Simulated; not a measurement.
# Ti2Sb2Tb2, PBE: a self-consistent calculation at fixed positions

Program: an electronic-structure code (development build), plane waves with its own PAW datasets. The cell is a known structure type with other elements put in, at an estimated volume. It was generated, and needn't be a real material.

## Input

Lengths are in Å, energies in eV and positions fractional. Keys for the starting density, mixing and convergence are left out.

```yaml
crystal:
  lattice:
    - [4.340928, 0.0, 0.0]
    - [0.0, 4.340928, 0.0]
    - [0.0, 0.0, 8.170092]
  atoms:
    - { symbol: Ti, position: [0.75, 0.25, 0.0] }
    - { symbol: Ti, position: [0.25, 0.75, 0.0] }
    - { symbol: Sb, position: [0.25, 0.25, 0.2324] }
    - { symbol: Sb, position: [0.75, 0.75, 0.7676] }
    - { symbol: Tb, position: [0.25, 0.25, 0.6519] }
    - { symbol: Tb, position: [0.75, 0.75, 0.3481] }
kpoints:
  mp_grid: { grid: [4, 4, 3], shift: [0.5, 0.5, 0.5] }
magnetization:
  spin_polarized: false
scf:
  occupations: { method: fermi_dirac }
  lower_state_search: "off"
hamiltonian:
  pseudopotentials: { kind: paw }
  xc: pbe
basis:
  ecutwfc: 420
```

## Result

- Free energy: -37850.0219 eV per cell, -6308.3370 eV per atom (its zero depends on the PAW datasets)
- Energy extrapolated to zero smearing: -37849.1134 eV per cell
- Valence electrons: 92
- k-points at the start of the run: 6
- Spin: not polarised

Electrons near each atom are the smooth valence density's integral over a sphere (radii in Å: Ti 1.40, Sb 1.40, Tb 1.40). The spheres may overlap, only waves up to 11 Å⁻¹ are summed, and the values aren't ionic charges.

| Atom | Electrons |
|---|---|
| Ti 1 | 10.73 |
| Ti 2 | 10.73 |
| Sb 3 | 13.31 |
| Sb 4 | 13.31 |
| Tb 5 | 16.83 |
| Tb 6 | 16.83 |

Long-wave Fourier components of the smooth valence density, as its integral over the cell times exp(-iG·r), in electrons:

| h k l | d, Å | Re | Im |
|---|---|---|---|
| 0 0 1 | 8.170 | 5.06 | 0.00 |
| 0 0 2 | 4.085 | -13.1 | 0.00 |
| 0 1 1 | 3.833 | 1.21 | 0.00 |
| 0 1 -1 | 3.833 | -1.21 | 0.00 |
| 1 0 1 | 3.833 | 1.21 | 0.00 |
| 1 0 -1 | 3.833 | -1.21 | 0.00 |
| 1 1 0 | 3.070 | -27.2 | 0.00 |
| 1 -1 0 | 3.070 | 27.2 | 0.00 |
| 0 1 2 | 2.975 | -25.6 | 0.00 |
| 0 1 -2 | 2.975 | 25.6 | 0.00 |
| 1 0 2 | 2.975 | -25.6 | 0.00 |
| 1 0 -2 | 2.975 | 25.6 | 0.00 |
| 1 1 1 | 2.873 | 25.1 | 0.00 |
| 1 1 -1 | 2.873 | 25.1 | 0.00 |

This state isn't known to be the ground state.
